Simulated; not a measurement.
# U2Mn4, r2SCAN0: a self-consistent calculation at fixed positions

Program: an electronic-structure code (development build), plane waves with its own PAW datasets. The cell matches entry 1522356 of the Crystallography Open Database, at 1.000 times its volume per atom.

## Input

Lengths are in Å, energies in eV and positions fractional. Keys for the starting density, mixing and convergence are left out.

```yaml
crystal:
  lattice:
    - [-2.40815, 2.6239, 3.591]
    - [2.40815, -2.6239, 3.591]
    - [2.40815, 2.6239, -3.591]
  atoms:
    - { symbol: U, position: [0.3845, 0.1345, 0.25] }
    - { symbol: U, position: [0.6155, 0.8655, 0.75] }
    - { symbol: Mn, position: [0.0, 0.0, 0.5] }
    - { symbol: Mn, position: [0.0, 0.5, 0.0] }
    - { symbol: Mn, position: [0.5, 0.5, 0.0] }
    - { symbol: Mn, position: [0.0, 0.5, 0.5] }
kpoints:
  mp_grid: { grid: [3, 3, 3], shift: [0, 0, 0] }
magnetization:
  spin_polarized: false
scf:
  occupations: { method: fermi_dirac }
hamiltonian:
  pseudopotentials: { kind: paw }
  xc: r2scan0
basis:
  ecutwfc: 500
```

## Result

The hybrid ran on the mesh above. Its free energy and density were then corrected to a 4×5×5 mesh, by adding the change that an r2SCAN run showed between the two meshes.

- Free energy: -43784.4420 eV per cell, -7297.4070 eV per atom (its zero depends on the PAW datasets)
- Valence electrons: 88
- k-points at the start of the run: 8
- Spin: not polarised

Electrons near each atom are the smooth valence density's integral over a sphere (radii in Å: U 1.40, Mn 1.40). The spheres may overlap, only waves up to 11 Å⁻¹ are summed, and the values aren't ionic charges.

| Atom | Electrons |
|---|---|
| U 1 | 11.05 |
| U 2 | 11.05 |
| Mn 3 | 15.00 |
| Mn 4 | 15.00 |
| Mn 5 | 15.00 |
| Mn 6 | 15.00 |

Long-wave Fourier components of the smooth valence density, as the integral over the cell of the density times exp(-iG·r), in electrons:

| h k l | d, Å | Re | Im |
|---|---|---|---|
| 0 1 -1 | 4.237 | -12.0 | 0.00 |
| 1 0 0 | 4.237 | 12.0 | 0.00 |
| 0 1 0 | 4.000 | -13.7 | 0.00 |
| 1 0 -1 | 4.000 | -13.7 | 0.00 |
| 1 1 -1 | 3.591 | -1.74 | 0.00 |
| 1 -1 1 | 2.624 | -8.00 | 0.00 |
| 0 2 -1 | 2.524 | 7.17 | 0.00 |
| 1 1 0 | 2.524 | -7.18 | 0.00 |
| 1 1 -2 | 2.524 | 7.18 | 0.00 |
| 2 0 -1 | 2.524 | -7.17 | 0.00 |
| 1 -1 -1 | 2.408 | 6.29 | 0.00 |
| 0 1 -2 | 2.194 | -19.6 | 0.00 |
| 1 0 1 | 2.194 | -19.6 | 0.00 |
| 1 -2 1 | 2.194 | -19.6 | 0.00 |

This state isn't known to be the ground state. Spin polarisation was switched off, and a magnetic state may lie much lower.
